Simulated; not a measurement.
# Ba5Cd2Sb4O2, PBE: a self-consistent calculation at fixed positions

Program: an electronic-structure code (development build), plane waves with its own PAW datasets. The cell is strained, with displaced atoms. It was generated, and needn't be a real material.

## Input

Lengths are in Å, energies in eV and positions fractional. Keys for the starting density, mixing and convergence are left out.

```yaml
crystal:
  lattice:
    - [0.001779, 4.864248, 0.001262]
    - [8.505934, -2.429011, 0.000134]
    - [-0.340381, 2.429691, -8.891982]
  atoms:
    - { symbol: Ba, position: [0.97048, 0.355865, 0.29813] }
    - { symbol: Ba, position: [0.924442, 0.652095, 0.731197] }
    - { symbol: Ba, position: [0.297483, 0.947299, 0.350767] }
    - { symbol: Ba, position: [0.658758, 0.995335, 0.694551] }
    - { symbol: Ba, position: [0.010822, 0.008123, 0.019231] }
    - { symbol: Cd, position: [0.253562, 0.390943, 0.87923] }
    - { symbol: Cd, position: [0.72144, 0.593415, 0.133855] }
    - { symbol: Sb, position: [0.422655, 0.733388, 0.010729] }
    - { symbol: Sb, position: [0.592675, 0.275688, 0.027945] }
    - { symbol: Sb, position: [0.361219, 0.345005, 0.571069] }
    - { symbol: Sb, position: [0.615222, 0.691304, 0.44814] }
    - { symbol: O, position: [0.12023, 0.953718, 0.69537] }
    - { symbol: O, position: [0.892222, 0.045753, 0.303163] }
kpoints:
  mp_grid: { grid: [4, 2, 2], shift: [0.0, 0.5, 0.0] }
magnetization:
  spin_polarized: false
scf:
  occupations: { method: fermi_dirac, width: 0.0421 }
  lower_state_search: "off"
hamiltonian:
  pseudopotentials: { kind: paw }
  xc: pbe
basis:
  ecutwfc: 420
```

## Result

- Free energy: -73339.8260 eV per cell, -5641.5251 eV per atom (its zero depends on the PAW datasets)
- Energy extrapolated to zero smearing: -73339.8228 eV per cell
- Valence electrons: 162
- k-points at the start of the run: 8
- Spin: not polarised

Electrons near each atom are the smooth valence density's integral over a sphere (radii in Å: Ba 1.40, Cd 1.40, Sb 1.40, O 0.95). The spheres may overlap, only waves up to 11 Å⁻¹ are summed, and the values aren't ionic charges.

| Atom | Electrons |
|---|---|
| Ba 1 | 7.41 |
| Ba 2 | 7.43 |
| Ba 3 | 7.42 |
| Ba 4 | 7.48 |
| Ba 5 | 7.48 |
| Cd 6 | 18.77 |
| Cd 7 | 18.83 |
| Sb 8 | 13.29 |
| Sb 9 | 13.25 |
| Sb 10 | 13.11 |
| Sb 11 | 13.16 |
| O 12 | 5.61 |
| O 13 | 5.57 |

Long-wave Fourier components of the smooth valence density, as its integral over the cell times exp(-iG·r), in electrons:

| h k l | d, Å | Re | Im |
|---|---|---|---|
| 0 0 1 | 8.893 | 21.2 | -2.48 |
| 0 1 0 | 8.501 | -20.7 | 2.96 |
| 0 1 -1 | 6.266 | -22.9 | -4.90 |
| 0 1 1 | 6.030 | -4.06 | -3.13 |
| 1 0 0 | 4.536 | -19.2 | 1.92 |
| 1 -1 1 | 4.533 | -12.1 | 2.14 |
| 1 0 1 | 4.511 | 22.0 | 2.17 |
| 1 -1 0 | 4.511 | 34.8 | 2.96 |
| 0 0 2 | 4.446 | 18.3 | -5.17 |
| 0 2 0 | 4.250 | -3.60 | 8.52 |
| 0 1 -2 | 4.004 | -18.4 | -2.94 |
| 0 2 -1 | 3.893 | 16.7 | -4.35 |
| 0 1 2 | 3.879 | -5.00 | 2.88 |
| 0 2 1 | 3.779 | -25.7 | -1.50 |

This state isn't known to be the ground state.
